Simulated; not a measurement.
# Bi4Pb2Hf2S8, PBE: a self-consistent calculation at fixed positions

Program: an electronic-structure code (development build), plane waves with its own PAW datasets. The cell is a known structure type with other elements put in, then strained and with its atoms displaced. It was generated, and needn't be a real material.

## Input

Lengths are in Å, energies in eV and positions fractional. Keys for the starting density, mixing and convergence are left out.

```yaml
crystal:
  lattice:
    - [0.040772, 8.269019, 0.023248]
    - [7.754345, -4.09617, -0.023451]
    - [2.235109, -0.00693, -6.405258]
  atoms:
    - { symbol: Bi, position: [0.637165, 0.506826, 0.789977] }
    - { symbol: Bi, position: [0.111499, 0.469832, 0.710588] }
    - { symbol: Bi, position: [0.387084, 0.509586, 0.243809] }
    - { symbol: Bi, position: [0.856233, 0.501629, 0.252068] }
    - { symbol: Pb, position: [0.608038, 0.02152, 0.718944] }
    - { symbol: Pb, position: [0.373102, 0.007957, 0.256583] }
    - { symbol: Hf, position: [0.084329, 0.975835, 0.725223] }
    - { symbol: Hf, position: [0.902461, 0.016835, 0.263979] }
    - { symbol: S, position: [0.17658, 0.20921, 0.971469] }
    - { symbol: S, position: [0.009576, 0.798649, 0.491563] }
    - { symbol: S, position: [0.806833, 0.853529, 0.982921] }
    - { symbol: S, position: [0.998037, 0.196734, 0.486282] }
    - { symbol: S, position: [0.480939, 0.236541, 0.52532] }
    - { symbol: S, position: [0.225416, 0.781339, 0.938601] }
    - { symbol: S, position: [0.579151, 0.792951, 0.414363] }
    - { symbol: S, position: [0.782953, 0.217186, 0.029125] }
kpoints:
  mp_grid: { grid: [3, 3, 3], shift: [0.5, 0.0, 0.5] }
magnetization:
  spin_polarized: false
scf:
  occupations: { method: fermi_dirac }
  lower_state_search: "off"
hamiltonian:
  pseudopotentials: { kind: paw }
  xc: pbe
basis:
  ecutwfc: 420
```

## Result

- Free energy: -112064.7369 eV per cell, -7004.0461 eV per atom (its zero depends on the PAW datasets)
- Energy extrapolated to zero smearing: -112064.5493 eV per cell
- Valence electrons: 188
- k-points at the start of the run: 14
- Spin: not polarised

Electrons near each atom are the smooth valence density's integral over a sphere (radii in Å: Bi 1.40, Pb 1.40, Hf 1.40, S 1.32). The spheres may overlap, only waves up to 11 Å⁻¹ are summed, and the values aren't ionic charges.

| Atom | Electrons |
|---|---|
| Bi 1 | 12.59 |
| Bi 2 | 12.62 |
| Bi 3 | 12.60 |
| Bi 4 | 12.58 |
| Pb 5 | 11.90 |
| Pb 6 | 11.85 |
| Hf 7 | 23.95 |
| Hf 8 | 24.14 |
| S 9 | 5.33 |
| S 10 | 5.43 |
| S 11 | 5.38 |
| S 12 | 5.49 |
| S 13 | 5.25 |
| S 14 | 5.22 |
| S 15 | 5.30 |
| S 16 | 5.26 |

Long-wave Fourier components of the smooth valence density, as its integral over the cell times exp(-iG·r), in electrons:

| h k l | d, Å | Re | Im |
|---|---|---|---|
| 0 1 0 | 7.336 | 31.2 | -3.13 |
| 1 0 0 | 7.238 | 28.3 | 5.72 |
| 1 -1 0 | 7.169 | 24.7 | -0.13 |
| 0 0 1 | 6.402 | -7.70 | -1.25 |
| 0 1 1 | 5.884 | -8.67 | 0.57 |
| 1 -1 -1 | 5.227 | -17.5 | 2.04 |
| 1 0 1 | 5.223 | 10.4 | 6.99 |
| 1 0 -1 | 4.458 | -16.1 | -1.56 |
| 1 -1 1 | 4.423 | 15.4 | -2.77 |
| 1 1 0 | 4.230 | 24.7 | -0.46 |
| 1 -2 0 | 4.189 | 10.0 | -2.89 |
| 0 1 -1 | 4.186 | -4.74 | 0.18 |
| 2 -1 0 | 4.134 | 14.7 | 3.56 |
| 1 1 1 | 4.105 | 7.25 | -6.04 |

This state isn't known to be the ground state.
